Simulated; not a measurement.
# B2Ru3Er, PBE: a self-consistent calculation at fixed positions

Program: an electronic-structure code (development build), plane waves with its own PAW datasets. The cell is a slab in vacuum. It was generated, and needn't be a real material.

## Input

Lengths are in Å, energies in eV and positions fractional. Keys for the starting density, mixing and convergence are left out.

```yaml
crystal:
  lattice:
    - [3.131376, 0.0, 0.0]
    - [0.013301, -5.65008, 0.0]
    - [0.0, 0.0, 16.724864]
  atoms:
    - { symbol: B, position: [0.000152, 0.578084, 0.148728] }
    - { symbol: B, position: [0.002008, 0.085664, 0.237662] }
    - { symbol: Ru, position: [0.520545, 0.849236, 0.196248] }
    - { symbol: Ru, position: [0.494863, 0.34564, 0.192052] }
    - { symbol: Ru, position: [0.550074, 0.614237, 0.059481] }
    - { symbol: Er, position: [0.956971, 0.109627, 0.039143] }
kpoints:
  mp_grid: { grid: [6, 3, 1], shift: [0.0, 0.5, 0.0] }
magnetization:
  spin_polarized: false
scf:
  occupations: { method: fermi_dirac }
  lower_state_search: "off"
hamiltonian:
  pseudopotentials: { kind: paw }
  xc: pbe
basis:
  ecutwfc: 420
```

## Result

- Free energy: -30030.6932 eV per cell, -5005.1155 eV per atom (its zero depends on the PAW datasets)
- Energy extrapolated to zero smearing: -30030.3185 eV per cell
- Valence electrons: 76
- k-points at the start of the run: 10
- Spin: not polarised

Electrons near each atom are the smooth valence density's integral over a sphere (radii in Å: B 1.15, Ru 1.40, Er 1.40). The spheres may overlap, only waves up to 11 Å⁻¹ are summed, and the values aren't ionic charges.

| Atom | Electrons |
|---|---|
| B 1 | 3.06 |
| B 2 | 2.67 |
| Ru 3 | 15.17 |
| Ru 4 | 15.21 |
| Ru 5 | 15.14 |
| Er 6 | 19.98 |

Long-wave Fourier components of the smooth valence density, as its integral over the cell times exp(-iG·r), in electrons:

| h k l | d, Å | Re | Im |
|---|---|---|---|
| 0 0 1 | 16.725 | 48.3 | -45.8 |
| 0 0 2 | 8.362 | 2.81 | -42.1 |
| 0 1 0 | 5.650 | 4.46 | -3.28 |
| 0 0 3 | 5.575 | -6.55 | -10.3 |
| 0 1 1 | 5.353 | 3.29 | -3.52 |
| 0 1 -1 | 5.353 | 3.44 | -2.56 |
| 0 1 2 | 4.682 | 3.94 | -1.74 |
| 0 1 -2 | 4.682 | 2.95 | -4.88 |
| 0 0 4 | 4.181 | 14.5 | -1.09 |
| 0 1 3 | 3.968 | 7.31 | -2.76 |
| 0 1 -3 | 3.968 | 6.66 | -6.46 |
| 0 1 4 | 3.361 | 7.96 | -7.75 |
| 0 1 -4 | 3.361 | 10.3 | -3.13 |
| 0 0 5 | 3.345 | 23.2 | -20.8 |

This state isn't known to be the ground state.
